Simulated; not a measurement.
# CrMoSi4, r2SCAN +U with spin-orbit coupling: a self-consistent calculation at fixed positions

Program: an electronic-structure code (development build), plane waves with its own PAW datasets. The cell is a crystal's, with a point defect. It was generated, and needn't be a real material.

## Input

Lengths are in Å, energies in eV and positions fractional. Keys for the starting density, mixing and convergence are left out.

```yaml
crystal:
  lattice:
    - [-1.618616, 1.629351, 3.980257]
    - [3.243443, 0.003306, 0.001183]
    - [0.006612, 6.482073, 0.017074]
  atoms:
    - { symbol: Cr, position: [0.988143, 0.010498, 0.020613], spin: 3, spin_axis: [0.00102, 1.0, 0.00263] }
    - { symbol: Mo, position: [0.010872, 0.991254, 0.494229], spin: 2, spin_axis: [0.00102, 1.0, 0.00263] }
    - { symbol: Si, position: [0.596925, 0.237748, 0.836645] }
    - { symbol: Si, position: [0.703799, 0.307561, 0.341236] }
    - { symbol: Si, position: [0.337272, 0.650369, 0.660871] }
    - { symbol: Si, position: [0.405389, 0.649003, 0.16514] }
kpoints:
  mp_grid: { grid: [5, 6, 3], shift: [0.0, 0.5, 0.5] }
magnetization:
  noncollinear: true
  spin_orbit: true
scf:
  occupations: { method: fermi_dirac }
hamiltonian:
  pseudopotentials: { kind: paw_fr }
  xc: r2scan
  hubbard:
    projectors: all-electron-ortho-atomic
    sites: [{ species: Cr, l: d, u_eff: 3.72 }]
basis:
  ecutwfc: 500
```

## Result

- Free energy: -10896.4213 eV per cell, -1816.0702 eV per atom (its zero depends on the PAW datasets)
- Energy extrapolated to zero smearing: -10896.3846 eV per cell
- Valence electrons: 44
- k-points at the start of the run: 90
- Spin: spinor wavefunctions
- Total spin moment of the cell: about (0.0, 2.6, 0.0) μB

Electrons near each atom are the smooth valence density's integral over a sphere (radii in Å: Cr 1.40, Mo 1.40, Si 1.40). The spheres may overlap, only waves up to 11 Å⁻¹ are summed, and the values aren't ionic charges. The spin moments are the program's own, under a smooth weight round each atom that overlaps its neighbours', so an atom can show some of a neighbour's spin and they needn't add up to the total.

| Atom | Electrons | Spin moment (x, y, z), μB |
|---|---|---|
| Cr 1 | 13.56 | 0.00, 3.17, 0.01 |
| Mo 2 | 12.89 | 0.00, -0.34, 0.00 |
| Si 3 | 3.62 | 0.00, -0.10, 0.00 |
| Si 4 | 3.79 | 0.00, -0.07, 0.00 |
| Si 5 | 3.66 | 0.00, -0.07, 0.00 |
| Si 6 | 3.67 | 0.00, -0.09, 0.00 |

Eigenvalues of the Hubbard occupation matrices (spin and orbital together):

- Cr 1 3d: 0.08 0.10 0.12 0.17 0.22 0.84 0.85 0.89 0.90 0.96

Long-wave Fourier components of the smooth valence density, as its integral over the cell times exp(-iG·r), in electrons:

| h k l | d, Å | Re | Im |
|---|---|---|---|
| 0 0 1 | 5.992 | 0.34 | -2.07 |
| 1 0 1 | 4.115 | 1.38 | -0.81 |
| 1 0 0 | 3.977 | 16.0 | 0.40 |
| 1 0 2 | 3.007 | 15.5 | -1.49 |
| 0 1 0 | 3.004 | 15.7 | -0.56 |
| 1 -1 0 | 3.002 | 15.2 | 1.00 |
| 0 0 2 | 2.996 | 14.9 | -1.84 |
| 0 1 1 | 2.857 | 1.92 | -2.12 |
| 1 -1 1 | 2.852 | 2.35 | 0.45 |
| 1 0 -1 | 2.850 | 0.65 | 2.77 |
| 1 -1 -1 | 2.543 | 1.87 | 3.36 |
| 0 1 -1 | 2.541 | 2.15 | 0.19 |
| 0 1 2 | 2.295 | 13.7 | -1.49 |
| 1 -1 2 | 2.290 | 14.1 | -1.54 |

This state isn't known to be the ground state.
